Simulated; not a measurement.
# Gd2Cs2Cd2Se6, a composed functional: a self-consistent calculation at fixed positions

Program: an electronic-structure code (development build), plane waves with its own PAW datasets. The cell is strained, with displaced atoms. It was generated, and needn't be a real material.

## Input

Lengths are in Å, energies in eV and positions fractional. Keys for the starting density, mixing and convergence are left out.

```yaml
crystal:
  lattice:
    - [4.33598, 0.036063, -0.02287]
    - [2.101263, -8.103196, 0.006096]
    - [0.059627, 0.024703, -11.406718]
  atoms:
    - { symbol: Gd, position: [0.016719, 0.012226, 0.995638] }
    - { symbol: Gd, position: [0.033057, 0.028901, 0.463279] }
    - { symbol: Cs, position: [0.720703, 0.522682, 0.750155] }
    - { symbol: Cs, position: [0.181051, 0.478774, 0.270694] }
    - { symbol: Cd, position: [0.434231, 0.083442, 0.743804] }
    - { symbol: Cd, position: [0.600649, 0.892868, 0.242789] }
    - { symbol: Se, position: [0.36353, 0.194502, 0.970394] }
    - { symbol: Se, position: [0.606379, 0.753956, 0.455671] }
    - { symbol: Se, position: [0.613559, 0.736774, 0.031059] }
    - { symbol: Se, position: [0.321922, 0.244129, 0.544712] }
    - { symbol: Se, position: [0.151307, 0.88309, 0.770654] }
    - { symbol: Se, position: [0.951438, 0.083557, 0.231847] }
kpoints:
  mp_grid: { grid: [4, 3, 2], shift: [0.5, 0.0, 0.0] }
magnetization:
  spin_polarized: false
scf:
  occupations: { method: fermi_dirac, width: 0.0475 }
  lower_state_search: standard
hamiltonian:
  pseudopotentials: { kind: paw }
  xc: { exchange: r2scan, correlation: pbesol }
basis:
  ecutwfc: 500
```

## Result

- Free energy: -79565.2694 eV per cell, -6630.4391 eV per atom (its zero depends on the PAW datasets)
- Energy extrapolated to zero smearing: -79565.2245 eV per cell
- Valence electrons: 190
- k-points at the start of the run: 12
- Spin: not polarised

Electrons near each atom are the smooth valence density's integral over a sphere (radii in Å: Gd 1.40, Cs 1.40, Cd 1.40, Se 1.40). The spheres may overlap, only waves up to 11 Å⁻¹ are summed, and the values aren't ionic charges.

| Atom | Electrons |
|---|---|
| Gd 1 | 15.92 |
| Gd 2 | 15.80 |
| Cs 3 | 6.68 |
| Cs 4 | 6.69 |
| Cd 5 | 18.82 |
| Cd 6 | 18.76 |
| Se 7 | 15.30 |
| Se 8 | 15.04 |
| Se 9 | 14.97 |
| Se 10 | 15.17 |
| Se 11 | 15.23 |
| Se 12 | 15.31 |

Long-wave Fourier components of the smooth valence density, as its integral over the cell times exp(-iG·r), in electrons:

| h k l | d, Å | Re | Im |
|---|---|---|---|
| 0 0 1 | 11.406 | 3.96 | -3.48 |
| 0 1 0 | 8.120 | 77.5 | 1.75 |
| 0 1 -1 | 6.628 | -7.01 | 5.91 |
| 0 1 1 | 6.602 | 21.6 | 1.58 |
| 0 0 2 | 5.703 | 4.20 | 6.28 |
| 0 1 -2 | 4.676 | -1.10 | -12.1 |
| 0 1 2 | 4.658 | -14.9 | -1.76 |
| 1 0 0 | 4.206 | -14.8 | -12.5 |
| 1 1 0 | 4.172 | -24.0 | -23.3 |
| 0 2 0 | 4.060 | 4.60 | -14.0 |
| 1 0 1 | 3.961 | 29.1 | -6.49 |
| 1 0 -1 | 3.932 | -29.1 | 13.7 |
| 1 1 1 | 3.929 | 2.30 | -1.40 |
| 1 1 -1 | 3.906 | 6.24 | 1.39 |

This state isn't known to be the ground state.
